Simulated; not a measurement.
# P8Co4, a composed functional: a self-consistent calculation at fixed positions

Program: an electronic-structure code (development build), plane waves with its own PAW datasets. The cell is disordered. It was generated, and needn't be a real material.

## Input

Lengths are in Å, energies in eV and positions fractional. Keys for the starting density, mixing and convergence are left out.

```yaml
crystal:
  lattice:
    - [4.944723, 1.075875, 1.636873]
    - [-1.755391, 6.601634, 1.805159]
    - [-3.888621, -0.855541, 4.255932]
  atoms:
    - { symbol: P, position: [0.690348, 0.90735, 0.323609] }
    - { symbol: P, position: [0.325896, 0.206683, 0.000226] }
    - { symbol: P, position: [0.625316, 0.566955, 0.207557] }
    - { symbol: P, position: [0.245246, 0.985734, 0.339301] }
    - { symbol: Co, position: [0.474212, 0.891798, 0.844228] }
    - { symbol: Co, position: [0.510601, 0.633499, 0.572798] }
    - { symbol: Co, position: [0.806913, 0.230869, 0.99621] }
    - { symbol: Co, position: [0.993425, 0.14965, 0.553726] }
    - { symbol: P, position: [0.089156, 0.494118, 0.624696] }
    - { symbol: P, position: [0.059504, 0.513995, 0.166778] }
    - { symbol: P, position: [0.002496, 0.771895, 0.787949] }
    - { symbol: P, position: [0.484001, 0.277567, 0.432775] }
kpoints:
  mp_grid: { grid: [4, 3, 4], shift: [0.5, 0.5, 0.5] }
magnetization:
  spin_polarized: false
scf:
  occupations: { method: cold, width: 0.0552 }
  lower_state_search: "off"
hamiltonian:
  pseudopotentials: { kind: paw }
  xc: { exchange: slater, correlation: pbe }
basis:
  ecutwfc: 420
```

## Result

- Free energy: -25813.8961 eV per cell, -2151.1580 eV per atom (its zero depends on the PAW datasets)
- Energy extrapolated to zero smearing: -25813.8965 eV per cell
- Valence electrons: 108
- k-points at the start of the run: 24
- Spin: not polarised

Electrons near each atom are the smooth valence density's integral over a sphere (radii in Å: P 1.39, Co 1.39). The spheres may overlap, only waves up to 11 Å⁻¹ are summed, and the values aren't ionic charges.

| Atom | Electrons |
|---|---|
| P 1 | 4.47 |
| P 2 | 4.46 |
| P 3 | 4.38 |
| P 4 | 4.46 |
| Co 5 | 16.35 |
| Co 6 | 16.37 |
| Co 7 | 16.22 |
| Co 8 | 16.44 |
| P 9 | 4.38 |
| P 10 | 4.40 |
| P 11 | 4.34 |
| P 12 | 4.41 |

Long-wave Fourier components of the smooth valence density, as its integral over the cell times exp(-iG·r), in electrons:

| h k l | d, Å | Re | Im |
|---|---|---|---|
| 0 1 0 | 6.827 | 9.61 | -6.23 |
| 0 0 1 | 5.100 | -6.32 | 16.7 |
| 1 0 0 | 4.763 | -8.54 | 9.04 |
| 0 1 1 | 4.701 | -1.95 | -0.92 |
| 1 0 -1 | 4.663 | -5.31 | 16.9 |
| 1 1 0 | 4.203 | 14.1 | -31.6 |
| 1 -1 -1 | 4.026 | -19.8 | -4.87 |
| 1 1 -1 | 3.697 | -21.2 | 8.81 |
| 1 -1 0 | 3.665 | -5.66 | 28.9 |
| 0 1 -1 | 3.662 | 15.5 | -14.0 |
| 0 2 0 | 3.413 | -13.0 | -15.3 |
| 0 2 1 | 3.245 | -8.81 | 19.4 |
| 1 2 0 | 2.987 | -1.65 | -24.5 |
| 1 1 1 | 2.924 | 5.13 | 9.17 |

This state isn't known to be the ground state.
